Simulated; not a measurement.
# Rb2Cl6Re, PBE: a self-consistent calculation at fixed positions

Program: an electronic-structure code (development build), plane waves with its own PAW datasets. The cell is a known structure type with other elements put in, then strained and with its atoms displaced. It was generated, and needn't be a real material.

## Input

Lengths are in Å, energies in eV and positions fractional. Keys for the starting density, mixing and convergence are left out.

```yaml
crystal:
  lattice:
    - [0.293205, 5.008115, 5.159138]
    - [5.571805, 0.044974, 5.407369]
    - [5.353944, 5.038484, 0.262836]
  atoms:
    - { symbol: Rb, position: [0.247152, 0.259264, 0.236883] }
    - { symbol: Rb, position: [0.750092, 0.741854, 0.745752] }
    - { symbol: Cl, position: [0.758615, 0.22621, 0.236186] }
    - { symbol: Cl, position: [0.233144, 0.766605, 0.243882] }
    - { symbol: Cl, position: [0.23514, 0.777345, 0.749053] }
    - { symbol: Cl, position: [0.775007, 0.231064, 0.765074] }
    - { symbol: Cl, position: [0.215444, 0.248491, 0.776663] }
    - { symbol: Cl, position: [0.75969, 0.783682, 0.21667] }
    - { symbol: Re, position: [0.989835, 0.994764, 0.010558] }
kpoints:
  mp_grid: { grid: [3, 3, 3], shift: [0.0, 0.5, 0.5] }
magnetization:
  spin_polarized: false
scf:
  occupations: { method: fermi_dirac }
  lower_state_search: "off"
hamiltonian:
  pseudopotentials: { kind: paw }
  xc: pbe
basis:
  ecutwfc: 420
```

## Result

- Free energy: -23890.5780 eV per cell, -2654.5087 eV per atom (its zero depends on the PAW datasets)
- Energy extrapolated to zero smearing: -23890.3981 eV per cell
- Valence electrons: 75
- k-points at the start of the run: 14
- Spin: not polarised

Electrons near each atom are the smooth valence density's integral over a sphere (radii in Å: Rb 1.40, Cl 1.28, Re 1.40). The spheres may overlap, only waves up to 11 Å⁻¹ are summed, and the values aren't ionic charges.

| Atom | Electrons |
|---|---|
| Rb 1 | 7.43 |
| Rb 2 | 7.43 |
| Cl 3 | 6.21 |
| Cl 4 | 6.22 |
| Cl 5 | 6.18 |
| Cl 6 | 6.27 |
| Cl 7 | 6.20 |
| Cl 8 | 6.28 |
| Re 9 | 13.52 |

Long-wave Fourier components of the smooth valence density, as its integral over the cell times exp(-iG·r), in electrons:

| h k l | d, Å | Re | Im |
|---|---|---|---|
| 1 1 1 | 6.167 | 16.2 | 0.38 |
| 0 1 0 | 6.096 | 16.4 | 0.23 |
| 0 0 1 | 5.778 | 16.1 | -0.67 |
| 1 0 0 | 5.733 | 16.4 | 0.80 |
| 0 1 1 | 5.297 | 10.0 | -2.62 |
| 1 1 0 | 5.134 | 10.1 | 1.23 |
| 1 0 1 | 5.000 | 9.95 | 1.55 |
| 1 2 1 | 3.880 | 12.0 | 1.46 |
| 1 1 2 | 3.663 | 11.2 | 0.76 |
| 1 -1 0 | 3.610 | 11.3 | 1.99 |
| 2 1 1 | 3.585 | 11.2 | 2.21 |
| 0 1 -1 | 3.579 | 11.3 | 0.58 |
| 1 0 -1 | 3.519 | 11.1 | 0.56 |
| 1 2 2 | 3.271 | 6.06 | -0.34 |

This state isn't known to be the ground state.
